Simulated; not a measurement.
# F6CdPd, a composed functional: a self-consistent calculation at fixed positions

Program: an electronic-structure code (development build), plane waves with its own PAW datasets. The cell matches entry 1537401 of the Crystallography Open Database, at 0.964 times its volume per atom.

## Input

Lengths are in Å, energies in eV and positions fractional. Keys for the starting density, mixing and convergence are left out.

```yaml
crystal:
  lattice:
    - [2.50896349, 1.44855106, 4.73805902]
    - [-2.50896349, 1.44855106, 4.73805902]
    - [0.0, -2.89710212, 4.73805902]
  atoms:
    - { symbol: F, position: [0.25, 0.584, 0.917] }
    - { symbol: F, position: [0.917, 0.25, 0.584] }
    - { symbol: F, position: [0.584, 0.917, 0.25] }
    - { symbol: F, position: [0.75, 0.416, 0.083] }
    - { symbol: F, position: [0.083, 0.75, 0.416] }
    - { symbol: F, position: [0.416, 0.083, 0.75] }
    - { symbol: Cd, position: [0.5, 0.5, 0.5] }
    - { symbol: Pd, position: [0.0, 0.0, 0.0] }
kpoints:
  mp_grid: { grid: [4, 4, 4], shift: [0.0, 0.0, 0.0] }
magnetization:
  spin_polarized: false
scf:
  occupations: { method: fermi_dirac, width: 0.1239 }
  lower_state_search: "off"
hamiltonian:
  pseudopotentials: { kind: paw }
  xc: { exchange: r2scan, correlation: pbe }
basis:
  ecutwfc: 500
```

## Result

- Free energy: -20107.9162 eV per cell, -2513.4895 eV per atom (its zero depends on the PAW datasets)
- Energy extrapolated to zero smearing: -20107.9133 eV per cell
- Valence electrons: 80
- k-points at the start of the run: 14
- Spin: not polarised

Electrons near each atom are the smooth valence density's integral over a sphere (radii in Å: F 0.96, Cd 1.40, Pd 1.40). The spheres may overlap, only waves up to 11 Å⁻¹ are summed, and the values aren't ionic charges.

| Atom | Electrons |
|---|---|
| F 1 | 6.71 |
| F 2 | 6.71 |
| F 3 | 6.71 |
| F 4 | 6.71 |
| F 5 | 6.71 |
| F 6 | 6.71 |
| Cd 7 | 19.13 |
| Pd 8 | 17.14 |

Long-wave Fourier components of the smooth valence density, as its integral over the cell times exp(-iG·r), in electrons:

| h k l | d, Å | Re | Im |
|---|---|---|---|
| 1 1 1 | 4.738 | -1.82 | 0.00 |
| 0 0 1 | 4.156 | -2.07 | 0.00 |
| 0 1 0 | 4.156 | -2.07 | 0.00 |
| 1 0 0 | 4.156 | -2.07 | 0.00 |
| 0 1 1 | 3.708 | 27.9 | 0.00 |
| 1 0 1 | 3.708 | 27.9 | 0.00 |
| 1 1 0 | 3.708 | 27.9 | 0.00 |
| 1 1 2 | 2.751 | 23.2 | 0.00 |
| 1 2 1 | 2.751 | 23.2 | 0.00 |
| 2 1 1 | 2.751 | 23.2 | 0.00 |
| 0 1 -1 | 2.509 | 6.92 | 0.00 |
| 1 0 -1 | 2.509 | 6.92 | 0.00 |
| 1 -1 0 | 2.509 | 6.92 | 0.00 |
| 1 2 2 | 2.379 | -2.15 | 0.00 |

This state isn't known to be the ground state.
